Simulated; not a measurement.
# Na4Hg4, r2SCAN: a self-consistent calculation at fixed positions

Program: an electronic-structure code (development build), plane waves with its own PAW datasets. The cell is strained, with displaced atoms. It was generated, and needn't be a real material.

## Input

Lengths are in Å, energies in eV and positions fractional. Keys for the starting density, mixing and convergence are left out.

```yaml
crystal:
  lattice:
    - [3.440417, 5.451218, 0.075378]
    - [3.401222, -5.4251, -0.048973]
    - [-0.019133, -0.060044, -4.996242]
  atoms:
    - { symbol: Na, position: [0.36248, 0.644369, 0.748954] }
    - { symbol: Na, position: [0.665089, 0.390389, 0.277993] }
    - { symbol: Hg, position: [0.298856, 0.176222, 0.783894] }
    - { symbol: Hg, position: [0.682368, 0.807196, 0.272717] }
    - { symbol: Hg, position: [0.15806, 0.330417, 0.211189] }
    - { symbol: Hg, position: [0.839159, 0.695511, 0.781501] }
    - { symbol: Na, position: [0.82313, 0.193766, 0.721914] }
    - { symbol: Na, position: [0.213193, 0.864986, 0.214595] }
kpoints:
  mp_grid: { grid: [3, 3, 4], shift: [0.5, 0.5, 0.0] }
magnetization:
  spin_polarized: false
scf:
  occupations: { method: fermi_dirac }
  lower_state_search: "off"
hamiltonian:
  pseudopotentials: { kind: paw }
  xc: r2scan
basis:
  ecutwfc: 500
```

## Result

- Free energy: -61267.0131 eV per cell, -7658.3766 eV per atom (its zero depends on the PAW datasets)
- Energy extrapolated to zero smearing: -61266.9592 eV per cell
- Valence electrons: 116
- k-points at the start of the run: 19
- Spin: not polarised

Electrons near each atom are the smooth valence density's integral over a sphere (radii in Å: Na 1.40, Hg 1.40). The spheres may overlap, only waves up to 11 Å⁻¹ are summed, and the values aren't ionic charges.

| Atom | Electrons |
|---|---|
| Na 1 | 8.36 |
| Na 2 | 8.39 |
| Hg 3 | 18.66 |
| Hg 4 | 18.65 |
| Hg 5 | 18.64 |
| Hg 6 | 18.64 |
| Na 7 | 8.30 |
| Na 8 | 8.33 |

Long-wave Fourier components of the smooth valence density, as the integral over the cell of the density times exp(-iG·r), in electrons:

| h k l | d, Å | Re | Im |
|---|---|---|---|
| 1 0 0 | 5.810 | 2.44 | -0.39 |
| 0 1 0 | 5.772 | -3.46 | 1.61 |
| 1 -1 0 | 5.437 | 30.2 | 1.08 |
| 0 0 1 | 4.995 | 7.38 | 0.15 |
| 1 0 -1 | 3.824 | 2.72 | -11.2 |
| 0 1 1 | 3.788 | 1.76 | 0.23 |
| 0 1 -1 | 3.766 | -2.62 | -4.20 |
| 1 0 1 | 3.753 | 5.05 | -7.12 |
| 1 -1 -1 | 3.722 | -14.7 | -4.87 |
| 1 -1 1 | 3.636 | 22.9 | -2.67 |
| 1 1 0 | 3.421 | -28.2 | -7.82 |
| 2 -1 0 | 3.213 | 1.71 | 0.81 |
| 1 -2 0 | 3.193 | -3.11 | -7.46 |
| 2 0 0 | 2.905 | -42.1 | 0.70 |

This state isn't known to be the ground state.
